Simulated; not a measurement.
# SiMn3, PBE: a self-consistent calculation at fixed positions

Program: an electronic-structure code (development build), plane waves with its own PAW datasets. The cell is a known structure type with other elements put in, at an estimated volume. It was generated, and needn't be a real material.

## Input

Lengths are in Å, energies in eV and positions fractional. Keys for the starting density, mixing and convergence are left out.

```yaml
crystal:
  lattice:
    - [3.811532, 0.0, 0.0]
    - [0.0, 3.811532, 0.0]
    - [0.0, 0.0, 3.811532]
  atoms:
    - { symbol: Si, position: [0.0, 0.0, 0.0] }
    - { symbol: Mn, position: [0.0, 0.5, 0.5], spin: 4.01, spin_axis: [0.08408, -0.45129, 0.88841] }
    - { symbol: Mn, position: [0.5, 0.0, 0.5], spin: 4.01, spin_axis: [-0.56255, -0.41009, -0.71789] }
    - { symbol: Mn, position: [0.5, 0.5, 0.0], spin: 4.01, spin_axis: [0.47848, 0.86139, -0.17052] }
kpoints:
  mp_grid: { grid: [5, 5, 5], shift: [0.0, 0.0, 0.0] }
magnetization:
  noncollinear: true
  spin_orbit: false
scf:
  occupations: { method: gaussian, width: 0.0889 }
hamiltonian:
  pseudopotentials: { kind: paw }
  xc: pbe
basis:
  ecutwfc: 420
```

## Result

The moments were held by a constraint that the input above leaves out: spin_locking {"lock_directions": true}.

- Free energy: -12332.8689 eV per cell, -3083.2172 eV per atom (its zero depends on the PAW datasets)
- Energy extrapolated to zero smearing: -12332.8617 eV per cell
- Valence electrons: 49
- k-points at the start of the run: 27
- Spin: spinor wavefunctions
- Total spin moment of the cell: about (0.0, 0.0, 0.0) μB

Electrons near each atom are the smooth valence density's integral over a sphere (radii in Å: Si 1.40, Mn 1.40). The spheres may overlap, only waves up to 11 Å⁻¹ are summed, and the values aren't ionic charges. The spin moments are the program's own, under a smooth weight round each atom that overlaps its neighbours', so an atom can show some of a neighbour's spin and they needn't add up to the total.

| Atom | Electrons | Spin moment (x, y, z), μB |
|---|---|---|
| Si 1 | 3.46 | 0.00, 0.00, 0.00 |
| Mn 2 | 14.50 | 0.23, -1.22, 2.39 |
| Mn 3 | 14.50 | -1.52, -1.10, -1.93 |
| Mn 4 | 14.50 | 1.29, 2.32, -0.46 |

Long-wave Fourier components of the smooth valence density, as the integral over the cell of the density times exp(-iG·r), in electrons:

| h k l | d, Å | Re | Im |
|---|---|---|---|
| 0 0 1 | 3.812 | -9.99 | 0.00 |
| 0 1 0 | 3.812 | -9.99 | 0.00 |
| 1 0 0 | 3.812 | -9.99 | 0.00 |
| 0 1 1 | 2.695 | -8.89 | 0.00 |
| 0 1 -1 | 2.695 | -8.89 | 0.00 |
| 1 0 1 | 2.695 | -8.89 | 0.00 |
| 1 0 -1 | 2.695 | -8.89 | 0.00 |
| 1 1 0 | 2.695 | -8.89 | 0.00 |
| 1 -1 0 | 2.695 | -8.89 | 0.00 |
| 1 1 1 | 2.201 | 24.7 | 0.00 |
| 1 1 -1 | 2.201 | 24.7 | 0.00 |
| 1 -1 1 | 2.201 | 24.7 | 0.00 |
| 1 -1 -1 | 2.201 | 24.7 | 0.00 |
| 0 0 2 | 1.906 | 21.2 | 0.00 |
